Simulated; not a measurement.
# O8Be6Sr2, a composed functional: a self-consistent calculation at fixed positions

Program: an electronic-structure code (development build), plane waves with its own PAW datasets. The cell is strained, with displaced atoms. It was generated, and needn't be a real material.

## Input

Lengths are in Å, energies in eV and positions fractional. Keys for the starting density, mixing and convergence are left out.

```yaml
crystal:
  lattice:
    - [4.621432, 0.076142, 0.068657]
    - [-2.244775, 3.897237, -0.044443]
    - [0.133397, -0.022693, 9.181851]
  atoms:
    - { symbol: O, position: [0.683566, 0.343409, 0.236917] }
    - { symbol: O, position: [0.296838, 0.633239, 0.740097] }
    - { symbol: Be, position: [0.99925, 0.998508, 0.01844] }
    - { symbol: Be, position: [0.021872, 0.006062, 0.495419] }
    - { symbol: O, position: [0.673395, 0.987319, 0.99972] }
    - { symbol: O, position: [0.323629, 0.344719, 0.508911] }
    - { symbol: O, position: [0.008686, 0.660137, 0.995324] }
    - { symbol: O, position: [0.657012, 0.008298, 0.495097] }
    - { symbol: O, position: [0.275344, 0.36384, 0.006375] }
    - { symbol: O, position: [0.005078, 0.688953, 0.489375] }
    - { symbol: Sr, position: [0.294664, 0.618678, 0.256783] }
    - { symbol: Sr, position: [0.710842, 0.34773, 0.753359] }
    - { symbol: Be, position: [0.320676, 0.631531, 0.578758] }
    - { symbol: Be, position: [0.333126, 0.68693, 0.92335] }
    - { symbol: Be, position: [0.606661, 0.287775, 0.086601] }
    - { symbol: Be, position: [0.677052, 0.313951, 0.420441] }
kpoints:
  mp_grid: { grid: [5, 5, 2], shift: [0.5, 0.0, 0.0] }
magnetization:
  spin_polarized: false
scf:
  occupations: { method: gaussian, width: 0.0186 }
  lower_state_search: "off"
hamiltonian:
  pseudopotentials: { kind: paw }
  xc: { exchange: r2scan, correlation: pbe }
basis:
  ecutwfc: 500
```

## Result

- Free energy: -12242.0523 eV per cell, -765.1283 eV per atom (its zero depends on the PAW datasets)
- Energy extrapolated to zero smearing: -12242.0523 eV per cell
- Valence electrons: 80
- k-points at the start of the run: 26
- Spin: not polarised

Electrons near each atom are the smooth valence density's integral over a sphere (radii in Å: O 0.95, Be 1.31, Sr 1.40). The spheres may overlap, only waves up to 11 Å⁻¹ are summed, and the values aren't ionic charges.

| Atom | Electrons |
|---|---|
| O 1 | 5.90 |
| O 2 | 5.88 |
| Be 3 | 5.10 |
| Be 4 | 5.31 |
| O 5 | 5.93 |
| O 6 | 6.00 |
| O 7 | 5.90 |
| O 8 | 5.90 |
| O 9 | 5.92 |
| O 10 | 5.95 |
| Sr 11 | 8.08 |
| Sr 12 | 8.04 |
| Be 13 | 5.19 |
| Be 14 | 4.84 |
| Be 15 | 4.09 |
| Be 16 | 4.04 |

Long-wave Fourier components of the smooth valence density, as the integral over the cell of the density times exp(-iG·r), in electrons:

| h k l | d, Å | Re | Im |
|---|---|---|---|
| 0 0 1 | 9.179 | -0.06 | -0.59 |
| 0 0 2 | 4.589 | 13.0 | -0.60 |
| 1 0 0 | 4.042 | -5.16 | -1.89 |
| 0 1 0 | 3.934 | -15.0 | -0.32 |
| 1 -1 0 | 3.926 | -13.1 | 4.33 |
| 1 0 1 | 3.731 | 1.62 | 1.33 |
| 1 0 -1 | 3.668 | 1.68 | 0.04 |
| 1 -1 1 | 3.647 | -1.12 | 1.23 |
| 0 1 -1 | 3.623 | -0.40 | -0.02 |
| 0 1 1 | 3.608 | -1.51 | -0.11 |
| 1 -1 -1 | 3.574 | -0.04 | 2.90 |
| 1 0 2 | 3.068 | 7.22 | 0.32 |
| 0 0 3 | 3.060 | 0.08 | -1.03 |
| 1 -1 2 | 3.025 | 10.5 | 1.12 |

This state isn't known to be the ground state.
